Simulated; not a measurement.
# In2, r2SCAN: a self-consistent calculation at fixed positions

Program: an electronic-structure code (development build), plane waves with its own PAW datasets. The system is an isolated atom, molecule or cluster in a periodic box.

## Input

Lengths are in Å, energies in eV and positions fractional. Keys for the starting density, mixing and convergence are left out.

```yaml
crystal:
  lattice:
    - [11.103584, 0.0, 0.0]
    - [0.0, 11.109581, 0.0]
    - [0.0, 0.0, 12.707403]
  atoms:
    - { symbol: In, position: [0.066268, 0.683947, 0.75868] }
    - { symbol: In, position: [0.253264, 0.709336, 0.52224] }
kpoints:
  mp_grid: { grid: [1, 1, 1], shift: [0.0, 0.0, 0.0] }
magnetization:
  spin_polarized: false
scf:
  occupations: { method: methfessel_paxton, width: 0.0303 }
  lower_state_search: "off"
hamiltonian:
  pseudopotentials: { kind: paw }
  xc: r2scan
basis:
  ecutwfc: 500
```

## Result

- Free energy: -11219.5956 eV per cell, -5609.7978 eV per atom (its zero depends on the PAW datasets)
- Energy extrapolated to zero smearing: -11219.5956 eV per cell
- Valence electrons: 26
- k-points at the start of the run: 1
- Spin: not polarised

Electrons near each atom are the smooth valence density's integral over a sphere (radii in Å: In 1.40). The spheres may overlap, only waves up to 11 Å⁻¹ are summed, and the values aren't ionic charges.

| Atom | Electrons |
|---|---|
| In 1 | 11.24 |
| In 2 | 11.24 |

Long-wave Fourier components of the smooth valence density, as its integral over the cell times exp(-iG·r), in electrons:

| h k l | d, Å | Re | Im |
|---|---|---|---|
| 0 0 1 | 12.707 | -11.6 | 14.1 |
| 0 1 0 | 11.110 | -8.14 | 23.4 |
| 1 0 0 | 11.104 | 11.0 | -17.3 |
| 0 1 1 | 8.364 | -9.76 | -16.0 |
| 0 1 -1 | 8.364 | 15.1 | -5.57 |
| 1 0 1 | 8.361 | 7.35 | 22.5 |
| 1 0 -1 | 8.361 | -5.41 | 0.66 |
| 1 1 0 | 7.854 | 11.5 | 14.5 |
| 1 -1 0 | 7.854 | -20.1 | -4.74 |
| 1 1 1 | 6.681 | -22.9 | -0.45 |
| 1 1 -1 | 6.681 | 0.74 | -3.40 |
| 1 -1 1 | 6.681 | 17.8 | -13.5 |
| 1 -1 -1 | 6.681 | 3.09 | 6.28 |
| 0 0 2 | 6.354 | -0.34 | -1.75 |

This state isn't known to be the ground state.
